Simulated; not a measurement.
# FeAl, PBE0: a self-consistent calculation at fixed positions

Program: an electronic-structure code (development build), plane waves with its own PAW datasets. The cell matches entry 1541193 of the Crystallography Open Database, at 0.995 times its volume per atom.

## Input

Lengths are in Å, energies in eV and positions fractional. Keys for the starting density, mixing and convergence are left out.

```yaml
crystal:
  lattice:
    - [2.904854, 0.0, 0.0]
    - [0.0, 2.904854, 0.0]
    - [0.0, 0.0, 2.904854]
  atoms:
    - { symbol: Fe, position: [0.5, 0.5, 0.5], spin: 4.0 }
    - { symbol: Al, position: [0.0, 0.0, 0.0], spin: 0.0 }
kpoints:
  mp_grid: { grid: [6, 6, 6], shift: [0, 0, 0] }
magnetization:
  spin_polarized: true
scf:
  occupations: { method: fermi_dirac }
hamiltonian:
  pseudopotentials: { kind: paw }
  xc: pbe0
basis:
  ecutwfc: 420
```

## Result

- Free energy: -5017.3570 eV per cell, -2508.6785 eV per atom (its zero depends on the PAW datasets)
- Energy extrapolated to zero smearing: -5017.3548 eV per cell
- Valence electrons: 19
- k-points at the start of the run: 20
- Spin: collinear
- Total spin moment of the cell: about 2.6 μB

Electrons near each atom are the smooth valence density's integral over a sphere (radii in Å: Fe 1.40, Al 1.40). The spheres may overlap, only waves up to 11 Å⁻¹ are summed, and the values aren't ionic charges. The spin moments are the program's own, from other spheres that don't overlap.

| Atom | Electrons | Spin moment, μB |
|---|---|---|
| Fe 1 | 15.90 | 2.69 |
| Al 2 | 2.63 | -0.06 |

Long-wave Fourier components of the smooth valence density, as its integral over the cell times exp(-iG·r), in electrons:

| h k l | d, Å | Re | Im |
|---|---|---|---|
| 0 0 1 | 2.905 | -10.8 | 0.00 |
| 0 1 0 | 2.905 | -10.8 | 0.00 |
| 1 0 0 | 2.905 | -10.8 | 0.00 |
| 0 1 1 | 2.054 | 8.47 | 0.00 |
| 0 1 -1 | 2.054 | 8.47 | 0.00 |
| 1 0 1 | 2.054 | 8.47 | 0.00 |
| 1 0 -1 | 2.054 | 8.47 | 0.00 |
| 1 1 0 | 2.054 | 8.42 | 0.00 |
| 1 -1 0 | 2.054 | 8.42 | 0.00 |
| 1 1 1 | 1.677 | -7.09 | 0.00 |
| 1 1 -1 | 1.677 | -7.09 | 0.00 |
| 1 -1 1 | 1.677 | -7.09 | 0.00 |
| 1 -1 -1 | 1.677 | -7.09 | 0.00 |
| 0 0 2 | 1.452 | 5.81 | 0.00 |

This state isn't known to be the ground state.
